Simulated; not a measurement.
# WC, a composed functional: a self-consistent calculation at fixed positions

Program: an electronic-structure code (development build), plane waves with its own PAW datasets. The cell is strained, with displaced atoms. It was generated, and needn't be a real material.

## Input

Lengths are in Å, energies in eV and positions fractional. Keys for the starting density, mixing and convergence are left out.

```yaml
crystal:
  lattice:
    - [2.940506, -0.006427, -0.01857]
    - [-1.475819, 2.547318, 0.015718]
    - [-0.018114, 0.007245, 2.842658]
  atoms:
    - { symbol: W, position: [0.998204, 0.008027, 0.98619] }
    - { symbol: C, position: [0.673233, 0.359419, 0.49601] }
kpoints:
  mp_grid: { grid: [5, 5, 4], shift: [0, 0, 0] }
magnetization:
  spin_polarized: false
scf:
  occupations: { method: fermi_dirac }
hamiltonian:
  pseudopotentials: { kind: paw }
  xc:
    exchange: pbe
    correlation: pbe
    exx: { coeff: 0.167, omega: 0.334 }
basis:
  ecutwfc: 420
```

## Result

The hybrid ran on the mesh above. Its free energy and density were then corrected to a 7×7×6 mesh, by adding the change that a PBE run showed between the two meshes.

- Free energy: -10636.6653 eV per cell, -5318.3327 eV per atom (its zero depends on the PAW datasets)
- Valence electrons: 18
- k-points at the start of the run: 51
- Spin: not polarised

Electrons near each atom are the smooth valence density's integral over a sphere (radii in Å: W 1.40, C 1.06). The spheres may overlap, only waves up to 11 Å⁻¹ are summed, and the values aren't ionic charges.

| Atom | Electrons |
|---|---|
| W 1 | 12.87 |
| C 2 | 4.06 |

Long-wave Fourier components of the smooth valence density, as its integral over the cell times exp(-iG·r), in electrons:

| h k l | d, Å | Re | Im |
|---|---|---|---|
| 0 0 1 | 2.842 | 4.57 | 0.55 |
| 1 -1 0 | 2.551 | 5.12 | -1.39 |
| 0 1 0 | 2.544 | 4.63 | -1.75 |
| 1 0 0 | 2.541 | 4.96 | 1.74 |
| 1 -1 -1 | 1.911 | 3.94 | 0.91 |
| 1 0 -1 | 1.902 | 3.92 | -1.23 |
| 0 1 1 | 1.900 | 4.10 | 0.97 |
| 0 1 -1 | 1.891 | 4.05 | 0.33 |
| 1 0 1 | 1.887 | 3.87 | -0.59 |
| 1 -1 1 | 1.886 | 3.72 | 1.47 |
| 1 -2 0 | 1.472 | 2.10 | 0.32 |
| 2 -1 0 | 1.470 | 2.14 | 0.16 |
| 1 1 0 | 1.466 | 2.09 | -0.16 |
| 0 0 2 | 1.421 | 1.83 | 0.27 |

This state isn't known to be the ground state.
